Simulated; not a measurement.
# Sr2F2Bi2S4, r2SCAN with spin-orbit coupling: a self-consistent calculation at fixed positions

Program: an electronic-structure code (development build), plane waves with its own PAW datasets. The cell matches entry 4336114 of the Crystallography Open Database, at 1.038 times its volume per atom.

## Input

Lengths are in Å, energies in eV and positions fractional. Keys for the starting density, mixing and convergence are left out.

```yaml
crystal:
  lattice:
    - [4.130512, 0.0, 0.0]
    - [0.0, 4.130512, 0.0]
    - [0.0, 0.0, 13.988452]
  atoms:
    - { symbol: Sr, position: [0.25, 0.25, 0.1025] }
    - { symbol: Sr, position: [0.75, 0.75, 0.8975] }
    - { symbol: F, position: [0.75, 0.25, 0.0] }
    - { symbol: F, position: [0.25, 0.75, 0.0] }
    - { symbol: Bi, position: [0.25, 0.25, 0.6286] }
    - { symbol: Bi, position: [0.75, 0.75, 0.3714] }
    - { symbol: S, position: [0.25, 0.25, 0.379] }
    - { symbol: S, position: [0.75, 0.75, 0.621] }
    - { symbol: S, position: [0.25, 0.25, 0.811] }
    - { symbol: S, position: [0.75, 0.75, 0.189] }
kpoints:
  mp_grid: { grid: [4, 4, 2], shift: [0.5, 0.5, 0.5] }
magnetization:
  noncollinear: true
  spin_orbit: true
scf:
  occupations: { method: cold, width: 0.0338 }
hamiltonian:
  pseudopotentials: { kind: paw_fr }
  xc: r2scan
basis:
  ecutwfc: 500
```

## Result

- Free energy: -37111.1788 eV per cell, -3711.1179 eV per atom (its zero depends on the PAW datasets)
- Energy extrapolated to zero smearing: -37111.1788 eV per cell
- Valence electrons: 88
- k-points at the start of the run: 3
- Spin: spinor wavefunctions, with every site's spin moment under 0.01 μB

Electrons near each atom are the smooth valence density's integral over a sphere (radii in Å: Sr 1.40, F 0.96, Bi 1.40, S 1.32). The spheres may overlap, only waves up to 11 Å⁻¹ are summed, and the values aren't ionic charges.

| Atom | Electrons |
|---|---|
| Sr 1 | 7.99 |
| Sr 2 | 7.99 |
| F 3 | 6.75 |
| F 4 | 6.75 |
| Bi 5 | 12.63 |
| Bi 6 | 12.63 |
| S 7 | 5.21 |
| S 8 | 5.21 |
| S 9 | 5.31 |
| S 10 | 5.31 |

Long-wave Fourier components of the smooth valence density, as its integral over the cell times exp(-iG·r), in electrons:

| h k l | d, Å | Re | Im |
|---|---|---|---|
| 0 0 1 | 13.989 | 5.14 | 0.00 |
| 0 0 2 | 6.994 | 9.90 | 0.00 |
| 0 0 3 | 4.663 | 22.0 | 0.00 |
| 0 1 1 | 3.961 | 8.95 | 0.00 |
| 0 1 -1 | 3.961 | -8.95 | 0.00 |
| 1 0 1 | 3.961 | 8.95 | 0.00 |
| 1 0 -1 | 3.961 | -8.95 | 0.00 |
| 0 1 2 | 3.557 | -17.4 | 0.00 |
| 0 1 -2 | 3.557 | 17.4 | 0.00 |
| 1 0 2 | 3.557 | -17.4 | 0.00 |
| 1 0 -2 | 3.557 | 17.4 | 0.00 |
| 0 0 4 | 3.497 | -21.3 | 0.00 |
| 0 1 3 | 3.092 | -4.88 | 0.00 |
| 0 1 -3 | 3.092 | 4.88 | 0.00 |

This state isn't known to be the ground state.
